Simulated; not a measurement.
# Na2Au2O4, r2SCAN: a self-consistent calculation at fixed positions

Program: an electronic-structure code (development build), plane waves with its own PAW datasets. The cell is disordered. It was generated, and needn't be a real material.

## Input

Lengths are in Å, energies in eV and positions fractional. Keys for the starting density, mixing and convergence are left out.

```yaml
crystal:
  lattice:
    - [4.722714, -1.07459, -0.32547]
    - [-0.470761, 5.105432, 0.092242]
    - [-0.527729, 0.120315, 5.842363]
  atoms:
    - { symbol: Na, position: [0.721606, 0.605547, 0.737534] }
    - { symbol: Na, position: [0.110333, 0.886258, 0.210774] }
    - { symbol: Au, position: [0.737792, 0.159289, 0.421231] }
    - { symbol: Au, position: [0.224312, 0.105776, 0.732933] }
    - { symbol: O, position: [0.614513, 0.560147, 0.293705] }
    - { symbol: O, position: [0.21966, 0.464135, 0.047752] }
    - { symbol: O, position: [0.218824, 0.671458, 0.605546] }
    - { symbol: O, position: [0.828391, 0.216694, 0.013508] }
kpoints:
  mp_grid: { grid: [4, 4, 3], shift: [0.5, 0.5, 0.0] }
magnetization:
  spin_polarized: false
scf:
  occupations: { method: fermi_dirac, width: 0.0133 }
  lower_state_search: "off"
hamiltonian:
  pseudopotentials: { kind: paw }
  xc: r2scan
basis:
  ecutwfc: 500
```

## Result

- Free energy: -31565.3504 eV per cell, -3945.6688 eV per atom (its zero depends on the PAW datasets)
- Energy extrapolated to zero smearing: -31565.3487 eV per cell
- Valence electrons: 80
- k-points at the start of the run: 24
- Spin: not polarised

Electrons near each atom are the smooth valence density's integral over a sphere (radii in Å: Na 1.40, Au 1.40, O 0.95). The spheres may overlap, only waves up to 11 Å⁻¹ are summed, and the values aren't ionic charges.

| Atom | Electrons |
|---|---|
| Na 1 | 8.25 |
| Na 2 | 8.23 |
| Au 3 | 17.54 |
| Au 4 | 17.55 |
| O 5 | 5.29 |
| O 6 | 5.20 |
| O 7 | 5.33 |
| O 8 | 5.29 |

Long-wave Fourier components of the smooth valence density, as the integral over the cell of the density times exp(-iG·r), in electrons:

| h k l | d, Å | Re | Im |
|---|---|---|---|
| 0 0 1 | 5.793 | -10.1 | 4.72 |
| 0 1 0 | 4.874 | 8.65 | -12.5 |
| 1 0 0 | 4.560 | 6.30 | 0.58 |
| 1 -1 0 | 4.000 | 0.79 | -6.94 |
| 1 0 -1 | 3.881 | -8.24 | -9.52 |
| 0 1 -1 | 3.735 | -7.74 | 1.44 |
| 0 1 1 | 3.724 | -4.87 | 2.66 |
| 1 -1 -1 | 3.514 | -1.05 | -11.3 |
| 1 0 1 | 3.345 | 17.6 | -9.19 |
| 1 -1 1 | 3.107 | 15.4 | 12.2 |
| 1 1 0 | 2.913 | 15.0 | -7.16 |
| 0 0 2 | 2.897 | -11.9 | -2.11 |
| 1 1 -1 | 2.712 | -19.8 | 15.1 |
| 1 0 -2 | 2.633 | 18.2 | 16.3 |

This state isn't known to be the ground state.
